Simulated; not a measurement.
# Ca8Pb4S4, a composed functional: a self-consistent calculation at fixed positions

Program: an electronic-structure code (development build), plane waves with its own PAW datasets. The cell is a known structure type with other elements put in, then strained and with its atoms displaced. It was generated, and needn't be a real material.

## Input

Lengths are in Å, energies in eV and positions fractional. Keys for the starting density, mixing and convergence are left out.

```yaml
crystal:
  lattice:
    - [3.692319, 4.484675, 0.016827]
    - [3.742808, -4.526261, -0.022429]
    - [0.008254, -0.047641, -10.98461]
  atoms:
    - { symbol: Ca, position: [0.072352, 0.073782, 0.735553] }
    - { symbol: Ca, position: [0.934933, 0.916503, 0.235357] }
    - { symbol: Ca, position: [0.677574, 0.661834, 0.738621] }
    - { symbol: Ca, position: [0.33371, 0.325872, 0.234531] }
    - { symbol: Ca, position: [0.377586, 0.857656, 0.567145] }
    - { symbol: Ca, position: [0.6248, 0.134789, 0.059266] }
    - { symbol: Ca, position: [0.140286, 0.622338, 0.058574] }
    - { symbol: Ca, position: [0.859578, 0.364598, 0.565157] }
    - { symbol: Pb, position: [0.123254, 0.106425, 0.008489] }
    - { symbol: Pb, position: [0.883055, 0.886291, 0.501273] }
    - { symbol: Pb, position: [0.625535, 0.636339, 0.018857] }
    - { symbol: Pb, position: [0.35607, 0.362845, 0.509367] }
    - { symbol: S, position: [0.402926, 0.843018, 0.295825] }
    - { symbol: S, position: [0.608616, 0.147121, 0.789146] }
    - { symbol: S, position: [0.152157, 0.608803, 0.800057] }
    - { symbol: S, position: [0.845183, 0.390543, 0.291466] }
kpoints:
  mp_grid: { grid: [3, 3, 2], shift: [0.0, 0.5, 0.5] }
magnetization:
  spin_polarized: false
scf:
  occupations: { method: fermi_dirac }
  lower_state_search: "off"
hamiltonian:
  pseudopotentials: { kind: paw }
  xc:
    exchange: { pbe: { weight: 1.0, kappa: 1.036, mu: 0.1919 } }
    correlation: pbesol
basis:
  ecutwfc: 420
```

## Result

- Free energy: -65648.7164 eV per cell, -4103.0448 eV per atom (its zero depends on the PAW datasets)
- Energy extrapolated to zero smearing: -65648.5264 eV per cell
- Valence electrons: 160
- k-points at the start of the run: 9
- Spin: not polarised

Electrons near each atom are the smooth valence density's integral over a sphere (radii in Å: Ca 1.40, Pb 1.40, S 1.32). The spheres may overlap, only waves up to 11 Å⁻¹ are summed, and the values aren't ionic charges.

| Atom | Electrons |
|---|---|
| Ca 1 | 8.61 |
| Ca 2 | 8.63 |
| Ca 3 | 8.58 |
| Ca 4 | 8.60 |
| Ca 5 | 8.64 |
| Ca 6 | 8.66 |
| Ca 7 | 8.68 |
| Ca 8 | 8.66 |
| Pb 9 | 12.36 |
| Pb 10 | 12.32 |
| Pb 11 | 12.25 |
| Pb 12 | 12.23 |
| S 13 | 5.24 |
| S 14 | 5.27 |
| S 15 | 5.26 |
| S 16 | 5.24 |

Long-wave Fourier components of the smooth valence density, as its integral over the cell times exp(-iG·r), in electrons:

| h k l | d, Å | Re | Im |
|---|---|---|---|
| 0 0 1 | 10.984 | 0.56 | -0.61 |
| 0 1 0 | 5.766 | 6.49 | 0.45 |
| 1 0 0 | 5.703 | 5.28 | -0.89 |
| 0 0 2 | 5.492 | 20.1 | -23.6 |
| 0 1 1 | 5.120 | -3.87 | 1.27 |
| 0 1 -1 | 5.092 | 3.60 | 1.03 |
| 1 0 -1 | 5.071 | 3.70 | -1.67 |
| 1 0 1 | 5.053 | -5.55 | -0.50 |
| 1 -1 0 | 4.505 | 24.9 | -0.07 |
| 1 -1 -1 | 4.181 | 0.17 | 0.39 |
| 1 -1 1 | 4.155 | -0.76 | -3.12 |
| 0 1 2 | 3.990 | -2.65 | -0.48 |
| 1 0 -2 | 3.965 | -3.54 | -1.92 |
| 0 1 -2 | 3.964 | -1.59 | 0.46 |

This state isn't known to be the ground state.
